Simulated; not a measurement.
# Cl4Cr2, a composed functional: a self-consistent calculation at fixed positions

Program: an electronic-structure code (development build), plane waves with its own PAW datasets. The cell is a crystal's, with a point defect. It was generated, and needn't be a real material.

## Input

Lengths are in Å, energies in eV and positions fractional. Keys for the starting density, mixing and convergence are left out.

```yaml
crystal:
  lattice:
    - [5.909432, -0.008865, 0.089591]
    - [-0.00983, 6.717254, -0.075836]
    - [0.052309, -0.039933, 3.572823]
  atoms:
    - { symbol: Cl, position: [0.988367, 0.99632, 0.992171], spin: 0.0 }
    - { symbol: Cr, position: [0.497272, 0.503114, 0.489888], spin: 3.0 }
    - { symbol: Cl, position: [0.278357, 0.357479, 0.002027], spin: 0.0 }
    - { symbol: Cl, position: [0.72555, 0.631567, 0.009838], spin: 0.0 }
    - { symbol: Cr, position: [0.772132, 0.136829, 0.50257], spin: -3.0 }
    - { symbol: Cl, position: [0.212186, 0.848638, 0.51578], spin: 0.0 }
kpoints:
  mp_grid: { grid: [2, 2, 3], shift: [0, 0, 0] }
magnetization:
  spin_polarized: true
scf:
  occupations: { method: fermi_dirac, width: 0.0148 }
hamiltonian:
  pseudopotentials: { kind: paw }
  xc:
    exchange: pbe
    correlation: pbe
    exx: { coeff: 0.187, omega: 0.236 }
basis:
  ecutwfc: 420
```

## Result

The hybrid ran on the mesh above. Its free energy and density were then corrected to a 3×3×5 mesh, by adding the change that a PBE run showed between the two meshes.

- Free energy: -11076.0908 eV per cell, -1846.0151 eV per atom (its zero depends on the PAW datasets)
- Valence electrons: 56
- k-points at the start of the run: 8
- Spin: collinear
- Total spin moment of the cell: about 0.0 μB

Electrons near each atom are the smooth valence density's integral over a sphere (radii in Å: Cl 1.28, Cr 1.40). The spheres may overlap, only waves up to 11 Å⁻¹ are summed, and the values aren't ionic charges. The spin moments are the program's own, from other spheres that don't overlap.

| Atom | Electrons | Spin moment, μB |
|---|---|---|
| Cl 1 | 6.33 | 0.20 |
| Cr 2 | 13.04 | 3.28 |
| Cl 3 | 6.25 | -0.02 |
| Cl 4 | 6.26 | -0.03 |
| Cr 5 | 12.87 | -3.64 |
| Cl 6 | 6.24 | 0.21 |

Long-wave Fourier components of the smooth valence density, as the integral over the cell of the density times exp(-iG·r), in electrons:

| h k l | d, Å | Re | Im |
|---|---|---|---|
| 0 1 0 | 6.716 | -2.69 | -4.33 |
| 1 0 0 | 5.907 | -5.24 | 6.54 |
| 1 -1 0 | 4.441 | 14.3 | 4.85 |
| 1 1 0 | 4.430 | 24.1 | 4.42 |
| 0 0 1 | 3.571 | -11.9 | -0.19 |
| 0 2 0 | 3.358 | 10.0 | -6.37 |
| 0 1 -1 | 3.183 | -0.10 | 2.69 |
| 0 1 1 | 3.124 | -0.10 | 5.29 |
| 1 0 1 | 3.097 | 10.0 | -4.57 |
| 1 0 -1 | 3.017 | 9.17 | -6.33 |
| 2 0 0 | 2.954 | -5.86 | 2.21 |
| 1 -2 0 | 2.922 | -24.7 | 0.75 |
| 1 2 0 | 2.916 | 12.5 | 0.05 |
| 1 -1 1 | 2.835 | 7.92 | -5.66 |

This state isn't known to be the ground state. The atoms' spin moments are those before the correction to the finer mesh.
